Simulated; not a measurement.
# Si4Al5, r2SCAN: a self-consistent calculation at fixed positions

Program: an electronic-structure code (development build), plane waves with its own PAW datasets. The system is an isolated atom, molecule or cluster in a periodic box.

## Input

Lengths are in Å, energies in eV and positions fractional. Keys for the starting density, mixing and convergence are left out.

```yaml
crystal:
  lattice:
    - [14.95494, 0.0, 0.0]
    - [0.0, 14.95494, 0.0]
    - [0.0, 0.0, 14.95494]
  atoms:
    - { symbol: Si, position: [0.5, 0.5, 0.5] }
    - { symbol: Al, position: [0.628701393, 0.574335588, 0.4613667] }
    - { symbol: Al, position: [0.499974255, 0.351373417, 0.4613667] }
    - { symbol: Al, position: [0.371247116, 0.574335588, 0.4613667] }
    - { symbol: Al, position: [0.5, 0.5, 0.343446231] }
    - { symbol: Si, position: [0.371247116, 0.574335588, 0.304812931] }
    - { symbol: Al, position: [0.371272861, 0.722962171, 0.343446231] }
    - { symbol: Si, position: [0.628701393, 0.574335588, 0.304812931] }
    - { symbol: Si, position: [0.628727139, 0.277037829, 0.5] }
kpoints:
  mp_grid: { grid: [1, 1, 1], shift: [0.0, 0.0, 0.0] }
magnetization:
  spin_polarized: true
scf:
  occupations: { method: fermi_dirac }
hamiltonian:
  pseudopotentials: { kind: paw }
  xc: r2scan
basis:
  ecutwfc: 500
```

## Result

- Free energy: -5242.5357 eV per cell, -582.5040 eV per atom (its zero depends on the PAW datasets)
- Energy extrapolated to zero smearing: -5242.5062 eV per cell
- Valence electrons: 31
- k-points at the start of the run: 1
- Spin: collinear
- Total spin moment of the cell: about 3.0 μB

Electrons near each atom are the smooth valence density's integral over a sphere (radii in Å: Si 1.40, Al 1.40). The spheres may overlap, only waves up to 11 Å⁻¹ are summed, and the values aren't ionic charges. The spin moments are the program's own, from other spheres that don't overlap.

| Atom | Electrons | Spin moment, μB |
|---|---|---|
| Si 1 | 3.62 | 0.00 |
| Al 2 | 2.04 | 0.04 |
| Al 3 | 2.11 | 0.07 |
| Al 4 | 2.08 | 0.03 |
| Al 5 | 2.43 | -0.02 |
| Si 6 | 3.37 | 0.12 |
| Al 7 | 1.80 | 0.08 |
| Si 8 | 3.10 | 0.13 |
| Si 9 | 2.82 | 0.34 |

Long-wave Fourier components of the smooth valence density, as its integral over the cell times exp(-iG·r), in electrons:

| h k l | d, Å | Re | Im |
|---|---|---|---|
| 0 0 1 | 14.955 | -21.3 | -13.9 |
| 0 1 0 | 14.955 | -21.2 | 2.65 |
| 1 0 0 | 14.955 | -23.0 | 0.86 |
| 0 1 1 | 10.575 | 19.4 | 11.1 |
| 0 1 -1 | 10.575 | 8.75 | -9.37 |
| 1 0 1 | 10.575 | 14.8 | 8.27 |
| 1 0 -1 | 10.575 | 17.7 | -11.5 |
| 1 1 0 | 10.575 | 20.6 | -1.22 |
| 1 -1 0 | 10.575 | 11.8 | 0.90 |
| 1 1 1 | 8.634 | -17.7 | -9.62 |
| 1 1 -1 | 8.634 | -11.5 | 7.84 |
| 1 -1 1 | 8.634 | -4.17 | -4.60 |
| 1 -1 -1 | 8.634 | -11.2 | 7.37 |
| 0 0 2 | 7.478 | 5.54 | 11.6 |

This state isn't known to be the ground state.
